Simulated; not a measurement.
# Zr2O8Ge2, a composed functional: a self-consistent calculation at fixed positions

Program: an electronic-structure code (development build), plane waves with its own PAW datasets. The cell is strained, with displaced atoms. It was generated, and needn't be a real material.

## Input

Lengths are in Å, energies in eV and positions fractional. Keys for the starting density, mixing and convergence are left out.

```yaml
crystal:
  lattice:
    - [0.041903, 4.747679, -0.008372]
    - [4.739755, 0.041903, 0.016119]
    - [2.373355, 2.403866, -5.163809]
  atoms:
    - { symbol: Zr, position: [0.492882, 0.481783, 0.993956] }
    - { symbol: Zr, position: [0.241924, 0.750015, 0.527923] }
    - { symbol: O, position: [0.261779, 0.329308, 0.841978] }
    - { symbol: O, position: [0.076491, 0.126762, 0.339459] }
    - { symbol: O, position: [0.904071, 0.753343, 0.849219] }
    - { symbol: O, position: [0.595824, 0.47293, 0.302101] }
    - { symbol: O, position: [0.456152, 0.923972, 0.665321] }
    - { symbol: O, position: [0.617722, 0.090119, 0.170261] }
    - { symbol: O, position: [0.824662, 0.441617, 0.709141] }
    - { symbol: O, position: [0.159131, 0.726714, 0.170582] }
    - { symbol: Ge, position: [0.032414, 0.986552, 0.964802] }
    - { symbol: Ge, position: [0.761947, 0.25162, 0.484665] }
kpoints:
  mp_grid: { grid: [4, 4, 4], shift: [0.0, 0.0, 0.0] }
magnetization:
  spin_polarized: false
scf:
  occupations: { method: fermi_dirac, width: 0.0118 }
  lower_state_search: "off"
hamiltonian:
  pseudopotentials: { kind: paw }
  xc: { exchange: slater, correlation: lda }
basis:
  ecutwfc: 420
```

## Result

- Free energy: -21036.2931 eV per cell, -1753.0244 eV per atom (its zero depends on the PAW datasets)
- Energy extrapolated to zero smearing: -21036.2931 eV per cell
- Valence electrons: 100
- k-points at the start of the run: 36
- Spin: not polarised

Electrons near each atom are the smooth valence density's integral over a sphere (radii in Å: Zr 1.40, O 0.95, Ge 1.40). The spheres may overlap, only waves up to 11 Å⁻¹ are summed, and the values aren't ionic charges.

| Atom | Electrons |
|---|---|
| Zr 1 | 11.00 |
| Zr 2 | 10.69 |
| O 3 | 5.93 |
| O 4 | 5.91 |
| O 5 | 5.91 |
| O 6 | 5.88 |
| O 7 | 5.88 |
| O 8 | 5.77 |
| O 9 | 5.83 |
| O 10 | 5.85 |
| Ge 11 | 14.98 |
| Ge 12 | 15.13 |

Long-wave Fourier components of the smooth valence density, as the integral over the cell of the density times exp(-iG·r), in electrons:

| h k l | d, Å | Re | Im |
|---|---|---|---|
| 0 0 1 | 5.168 | 2.58 | 2.82 |
| 1 0 1 | 4.320 | 5.70 | -3.06 |
| 0 1 0 | 4.319 | 2.48 | -4.17 |
| 1 0 0 | 4.308 | 4.61 | 1.16 |
| 0 1 1 | 4.297 | -3.23 | 4.34 |
| 1 1 1 | 3.384 | 0.06 | 0.13 |
| 1 -1 0 | 3.325 | -2.58 | -10.2 |
| 1 1 0 | 2.834 | 26.9 | -0.90 |
| 1 1 2 | 2.828 | 28.3 | 5.22 |
| 1 -1 1 | 2.805 | 29.3 | -2.75 |
| 0 1 -1 | 2.796 | 6.87 | 8.15 |
| 1 0 2 | 2.793 | 3.90 | 10.6 |
| 1 -1 -1 | 2.787 | 26.2 | -5.68 |
| 1 0 -1 | 2.783 | 3.35 | -10.7 |

This state isn't known to be the ground state.
